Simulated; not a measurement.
# CdMo, a composed functional: a self-consistent calculation at fixed positions

Program: an electronic-structure code (development build), plane waves with its own PAW datasets. The cell is a known structure type with other elements put in, at an estimated volume. It was generated, and needn't be a real material.

## Input

Lengths are in Å, energies in eV and positions fractional. Keys for the starting density, mixing and convergence are left out.

```yaml
crystal:
  lattice:
    - [0.0, 2.71250053, 2.71250053]
    - [2.71250053, 0.0, 2.71250053]
    - [2.71250053, 2.71250053, 0.0]
  atoms:
    - { symbol: Cd, position: [0.5, 0.5, 0.5] }
    - { symbol: Mo, position: [0.0, 0.0, 0.0] }
kpoints:
  mp_grid: { grid: [6, 6, 6], shift: [0.0, 0.0, 0.0] }
magnetization:
  spin_polarized: false
scf:
  occupations: { method: gaussian, width: 0.0328 }
  lower_state_search: "off"
hamiltonian:
  pseudopotentials: { kind: paw }
  xc: { exchange: rpbe, correlation: lda }
basis:
  ecutwfc: 420
```

## Result

- Free energy: -13323.8444 eV per cell, -6661.9222 eV per atom (its zero depends on the PAW datasets)
- Energy extrapolated to zero smearing: -13323.8433 eV per cell
- Valence electrons: 34
- k-points at the start of the run: 16
- Spin: not polarised

Electrons near each atom are the smooth valence density's integral over a sphere (radii in Å: Cd 1.40, Mo 1.40). The spheres may overlap, only waves up to 11 Å⁻¹ are summed, and the values aren't ionic charges.

| Atom | Electrons |
|---|---|
| Cd 1 | 19.17 |
| Mo 2 | 12.46 |

Long-wave Fourier components of the smooth valence density, as its integral over the cell times exp(-iG·r), in electrons:

| h k l | d, Å | Re | Im |
|---|---|---|---|
| 1 1 1 | 3.132 | -5.83 | 0.00 |
| 0 0 1 | 3.132 | -5.83 | 0.00 |
| 0 1 0 | 3.132 | -5.83 | 0.00 |
| 1 0 0 | 3.132 | -5.83 | 0.00 |
| 0 1 1 | 2.712 | 19.4 | 0.00 |
| 1 0 1 | 2.712 | 19.4 | 0.00 |
| 1 1 0 | 2.712 | 19.4 | 0.00 |
| 0 1 -1 | 1.918 | 12.8 | 0.00 |
| 1 0 -1 | 1.918 | 12.8 | 0.00 |
| 1 1 2 | 1.918 | 12.8 | 0.00 |
| 1 2 1 | 1.918 | 12.8 | 0.00 |
| 1 -1 0 | 1.918 | 12.8 | 0.00 |
| 2 1 1 | 1.918 | 12.8 | 0.00 |
| 0 1 2 | 1.636 | -3.96 | 0.00 |

This state isn't known to be the ground state.
